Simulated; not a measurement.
# Mn6Ge6Zr, PBE: a self-consistent calculation at fixed positions

Program: an electronic-structure code (development build), plane waves with its own PAW datasets. The cell is strained, with displaced atoms. It was generated, and needn't be a real material.

## Input

Lengths are in Å, energies in eV and positions fractional. Keys for the starting density, mixing and convergence are left out.

```yaml
crystal:
  lattice:
    - [2.396569, 4.397235, -0.001544]
    - [-2.523672, 4.470617, -0.088375]
    - [0.136848, -0.08182, 7.708372]
  atoms:
    - { symbol: Mn, position: [0.502994, 0.528958, 0.261526] }
    - { symbol: Mn, position: [0.475316, 0.988973, 0.256898] }
    - { symbol: Mn, position: [0.031219, 0.45191, 0.249937] }
    - { symbol: Mn, position: [0.976311, 0.52242, 0.720454] }
    - { symbol: Mn, position: [0.44542, 0.032649, 0.767476] }
    - { symbol: Mn, position: [0.480024, 0.50633, 0.754409] }
    - { symbol: Ge, position: [0.365189, 0.339705, 0.495118] }
    - { symbol: Ge, position: [0.652398, 0.657956, 0.468963] }
    - { symbol: Zr, position: [0.968003, 0.034429, 0.485431] }
    - { symbol: Ge, position: [0.984365, 0.035731, 0.164724] }
    - { symbol: Ge, position: [0.99773, 0.985175, 0.819492] }
    - { symbol: Ge, position: [0.317244, 0.320556, 0.978297] }
    - { symbol: Ge, position: [0.652907, 0.674733, 0.982048] }
kpoints:
  mp_grid: { grid: [4, 4, 3], shift: [0.0, 0.5, 0.5] }
magnetization:
  spin_polarized: false
scf:
  occupations: { method: fermi_dirac }
  lower_state_search: "off"
hamiltonian:
  pseudopotentials: { kind: paw }
  xc: pbe
basis:
  ecutwfc: 420
```

## Result

- Free energy: -53344.5812 eV per cell, -4103.4293 eV per atom (its zero depends on the PAW datasets)
- Energy extrapolated to zero smearing: -53344.2828 eV per cell
- Valence electrons: 186
- k-points at the start of the run: 24
- Spin: not polarised

Electrons near each atom are the smooth valence density's integral over a sphere (radii in Å: Mn 1.40, Ge 1.40, Zr 1.40). The spheres may overlap, only waves up to 11 Å⁻¹ are summed, and the values aren't ionic charges.

| Atom | Electrons |
|---|---|
| Mn 1 | 15.60 |
| Mn 2 | 15.39 |
| Mn 3 | 15.29 |
| Mn 4 | 15.19 |
| Mn 5 | 15.49 |
| Mn 6 | 15.29 |
| Ge 7 | 13.77 |
| Ge 8 | 14.09 |
| Zr 9 | 10.38 |
| Ge 10 | 13.38 |
| Ge 11 | 13.37 |
| Ge 12 | 13.74 |
| Ge 13 | 13.45 |

Long-wave Fourier components of the smooth valence density, as the integral over the cell of the density times exp(-iG·r), in electrons:

| h k l | d, Å | Re | Im |
|---|---|---|---|
| 0 0 1 | 7.704 | -0.61 | -0.33 |
| 1 1 0 | 4.432 | -13.9 | -8.80 |
| 0 1 0 | 4.353 | -16.2 | -4.45 |
| 1 0 0 | 4.248 | -18.7 | -5.33 |
| 1 1 -1 | 3.875 | 7.94 | -1.17 |
| 0 1 -1 | 3.857 | 9.98 | 0.75 |
| 0 0 2 | 3.852 | -32.7 | 12.2 |
| 1 1 1 | 3.809 | -11.1 | -2.43 |
| 1 0 1 | 3.753 | 5.78 | -2.66 |
| 0 1 1 | 3.725 | 6.61 | -0.34 |
| 1 0 -1 | 3.688 | 0.72 | -3.71 |
| 0 1 -2 | 2.945 | 0.30 | -1.24 |
| 1 1 -2 | 2.936 | -3.33 | 7.12 |
| 1 0 2 | 2.883 | -5.13 | -7.03 |

This state isn't known to be the ground state. Spin polarisation was switched off, and a magnetic state may lie much lower.
